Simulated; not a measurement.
# Zr4P4, RPBE: a self-consistent calculation at fixed positions

Program: an electronic-structure code (development build), plane waves with its own PAW datasets. The cell is strained, with displaced atoms. It was generated, and needn't be a real material.

## Input

Lengths are in Å, energies in eV and positions fractional. Keys for the starting density, mixing and convergence are left out.

```yaml
crystal:
  lattice:
    - [-2.557454, -0.045669, 2.567768]
    - [2.620322, -5.464263, 2.721976]
    - [2.624536, 5.377138, 2.543511]
  atoms:
    - { symbol: Zr, position: [0.999554, 0.979633, 0.030637] }
    - { symbol: Zr, position: [0.955172, 0.499996, 0.513938] }
    - { symbol: Zr, position: [0.544543, 0.003463, 0.486046] }
    - { symbol: Zr, position: [0.482009, 0.474311, 0.977787] }
    - { symbol: P, position: [0.052217, 0.268507, 0.76024] }
    - { symbol: P, position: [0.02892, 0.797641, 0.254385] }
    - { symbol: P, position: [0.482974, 0.243089, 0.263842] }
    - { symbol: P, position: [0.469683, 0.80105, 0.794145] }
kpoints:
  mp_grid: { grid: [5, 3, 3], shift: [0.0, 0.0, 0.0] }
magnetization:
  spin_polarized: false
scf:
  occupations: { method: cold, width: 0.0235 }
  lower_state_search: "off"
hamiltonian:
  pseudopotentials: { kind: paw }
  xc: rpbe
basis:
  ecutwfc: 420
```

## Result

- Free energy: -19805.5550 eV per cell, -2475.6944 eV per atom (its zero depends on the PAW datasets)
- Energy extrapolated to zero smearing: -19805.5551 eV per cell
- Valence electrons: 68
- k-points at the start of the run: 23
- Spin: not polarised

Electrons near each atom are the smooth valence density's integral over a sphere (radii in Å: Zr 1.40, P 1.39). The spheres may overlap, only waves up to 11 Å⁻¹ are summed, and the values aren't ionic charges.

| Atom | Electrons |
|---|---|
| Zr 1 | 10.60 |
| Zr 2 | 10.01 |
| Zr 3 | 10.29 |
| Zr 4 | 10.23 |
| P 5 | 5.09 |
| P 6 | 5.19 |
| P 7 | 4.94 |
| P 8 | 4.94 |

Long-wave Fourier components of the smooth valence density, as its integral over the cell times exp(-iG·r), in electrons:

| h k l | d, Å | Re | Im |
|---|---|---|---|
| 0 1 0 | 6.195 | 2.25 | -0.91 |
| 0 0 1 | 6.064 | 0.71 | -0.67 |
| 0 1 -1 | 5.418 | -0.36 | 6.20 |
| 0 1 1 | 3.715 | 0.63 | -3.58 |
| 1 0 0 | 3.623 | -0.07 | 1.10 |
| 0 2 -1 | 3.279 | -0.29 | 4.64 |
| 0 1 -2 | 3.220 | -1.28 | 1.64 |
| 1 1 0 | 3.151 | -0.21 | 2.67 |
| 1 0 -1 | 3.125 | -0.78 | -3.26 |
| 1 -1 0 | 3.105 | 0.27 | -1.49 |
| 0 2 0 | 3.098 | 17.0 | 6.04 |
| 1 0 1 | 3.096 | 0.40 | -5.25 |
| 1 1 -1 | 3.046 | 15.6 | 3.51 |
| 0 0 2 | 3.032 | 15.9 | 1.16 |

This state isn't known to be the ground state.
